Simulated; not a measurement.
# Sr2RuO4Ca3Hg3, PBEsol: a self-consistent calculation at fixed positions

Program: an electronic-structure code (development build), plane waves with its own PAW datasets. The cell is a stack of two films. It was generated, and needn't be a real material.

## Input

Lengths are in Å, energies in eV and positions fractional. Keys for the starting density, mixing and convergence are left out.

```yaml
crystal:
  lattice:
    - [3.903637, 0.046284, 0.001034]
    - [0.046284, 3.840473, 0.007994]
    - [0.004933, 0.038132, 18.453899]
  atoms:
    - { symbol: Sr, position: [0.995162, 0.885236, 0.150879] }
    - { symbol: Sr, position: [0.530184, 0.418688, 0.294815] }
    - { symbol: Ru, position: [0.502907, 0.367316, 0.051164] }
    - { symbol: O, position: [0.022581, 0.372481, 0.057517] }
    - { symbol: O, position: [0.513873, 0.909706, 0.054593] }
    - { symbol: O, position: [0.002495, 0.884073, 0.295303] }
    - { symbol: O, position: [0.517035, 0.373354, 0.16677] }
    - { symbol: Ca, position: [0.858692, 0.593379, 0.533904] }
    - { symbol: Ca, position: [0.843377, 0.592324, 0.731997] }
    - { symbol: Ca, position: [0.816048, 0.596985, 0.945132] }
    - { symbol: Hg, position: [0.332597, 0.09617, 0.425636] }
    - { symbol: Hg, position: [0.313676, 0.099302, 0.635514] }
    - { symbol: Hg, position: [0.27978, 0.111291, 0.841052] }
kpoints:
  mp_grid: { grid: [5, 5, 1], shift: [0.5, 0.5, 0.5] }
magnetization:
  spin_polarized: false
scf:
  occupations: { method: fermi_dirac }
  lower_state_search: "off"
hamiltonian:
  pseudopotentials: { kind: paw }
  xc: pbesol
basis:
  ecutwfc: 420
```

## Result

- Free energy: -61435.1920 eV per cell, -4725.7840 eV per atom (its zero depends on the PAW datasets)
- Energy extrapolated to zero smearing: -61435.0663 eV per cell
- Valence electrons: 150
- k-points at the start of the run: 13
- Spin: not polarised

Electrons near each atom are the smooth valence density's integral over a sphere (radii in Å: Sr 1.40, Ru 1.40, O 0.95, Ca 1.40, Hg 1.40). The spheres may overlap, only waves up to 11 Å⁻¹ are summed, and the values aren't ionic charges.

| Atom | Electrons |
|---|---|
| Sr 1 | 8.10 |
| Sr 2 | 8.11 |
| Ru 3 | 16.08 |
| O 4 | 5.75 |
| O 5 | 5.78 |
| O 6 | 5.48 |
| O 7 | 5.58 |
| Ca 8 | 8.37 |
| Ca 9 | 8.39 |
| Ca 10 | 8.64 |
| Hg 11 | 18.55 |
| Hg 12 | 18.60 |
| Hg 13 | 18.56 |

Long-wave Fourier components of the smooth valence density, as its integral over the cell times exp(-iG·r), in electrons:

| h k l | d, Å | Re | Im |
|---|---|---|---|
| 0 0 1 | 18.454 | 9.03 | 0.36 |
| 0 0 2 | 9.227 | 9.89 | -8.54 |
| 0 0 3 | 6.151 | 5.13 | -15.2 |
| 0 0 4 | 4.613 | -15.8 | -12.4 |
| 1 0 0 | 3.903 | -16.7 | -22.8 |
| 0 1 0 | 3.840 | 11.5 | -24.1 |
| 1 0 1 | 3.819 | 6.76 | 18.5 |
| 1 0 -1 | 3.818 | -12.6 | 6.94 |
| 0 1 1 | 3.762 | -14.6 | 6.52 |
| 0 1 -1 | 3.756 | -19.7 | -8.39 |
| 0 0 5 | 3.691 | 2.63 | -32.2 |
| 1 0 2 | 3.595 | 1.17 | 4.59 |
| 1 0 -2 | 3.594 | -17.3 | 1.15 |
| 0 1 2 | 3.550 | -5.66 | 6.02 |

This state isn't known to be the ground state.
